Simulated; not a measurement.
# Tm2B2, PBE: a self-consistent calculation at fixed positions

Program: an electronic-structure code (development build), plane waves with its own PAW datasets. The cell is a known structure type with other elements put in, at an estimated volume. It was generated, and needn't be a real material.

## Input

Lengths are in Å, energies in eV and positions fractional. Keys for the starting density, mixing and convergence are left out.

```yaml
crystal:
  lattice:
    - [2.4975917, 4.9951834, 2.4975917]
    - [2.4975917, 0.0, 2.4975917]
    - [-2.4975917, 0.0, 2.4975917]
  atoms:
    - { symbol: Tm, position: [0.0, 0.5, 0.5], spin: 2.0 }
    - { symbol: Tm, position: [0.5, 0.5, 0.0], spin: -2.0 }
    - { symbol: B, position: [0.0, 0.0, 0.0], spin: 0.0 }
    - { symbol: B, position: [0.5, 0.0, 0.5], spin: 0.0 }
kpoints:
  mp_grid: { grid: [4, 6, 5], shift: [0.0, 0.5, 0.5] }
magnetization:
  spin_polarized: true
scf:
  occupations: { method: fermi_dirac }
hamiltonian:
  pseudopotentials: { kind: paw }
  xc: pbe
basis:
  ecutwfc: 420
```

## Result

- Free energy: -26132.6470 eV per cell, -6533.1618 eV per atom (its zero depends on the PAW datasets)
- Energy extrapolated to zero smearing: -26132.4214 eV per cell
- Valence electrons: 52
- k-points at the start of the run: 36
- Spin: collinear
- Total spin moment of the cell: about 0.0 μB

Electrons near each atom are the smooth valence density's integral over a sphere (radii in Å: Tm 1.40, B 1.15). The spheres may overlap, only waves up to 11 Å⁻¹ are summed, and the values aren't ionic charges. The spin moments are the program's own, from other spheres that don't overlap.

| Atom | Electrons | Spin moment, μB |
|---|---|---|
| Tm 1 | 21.13 | 1.49 |
| Tm 2 | 21.13 | -1.48 |
| B 3 | 2.68 | -0.06 |
| B 4 | 2.68 | 0.05 |

Long-wave Fourier components of the smooth valence density, as its integral over the cell times exp(-iG·r), in electrons:

| h k l | d, Å | Re | Im |
|---|---|---|---|
| 2 1 0 | 2.884 | -28.0 | 0.00 |
| 0 1 0 | 2.884 | -28.0 | 0.00 |
| 1 0 1 | 2.884 | -28.0 | 0.00 |
| 1 0 -1 | 2.884 | -28.0 | 0.00 |
| 1 1 1 | 2.498 | 29.7 | 0.00 |
| 1 1 -1 | 2.498 | 29.7 | 0.00 |
| 2 0 0 | 2.498 | 29.7 | 0.00 |
| 3 1 -1 | 1.766 | 20.6 | 0.00 |
| 0 0 2 | 1.766 | 20.6 | 0.00 |
| 1 -1 1 | 1.766 | 20.6 | 0.00 |
| 1 -1 -1 | 1.766 | 20.6 | 0.00 |
| 2 2 0 | 1.766 | 20.6 | 0.00 |
| 3 1 1 | 1.766 | 20.6 | 0.00 |
| 0 1 2 | 1.506 | -16.2 | 0.00 |

This state isn't known to be the ground state. An open f shell has many self-consistent states, and a run often ends in a higher one.
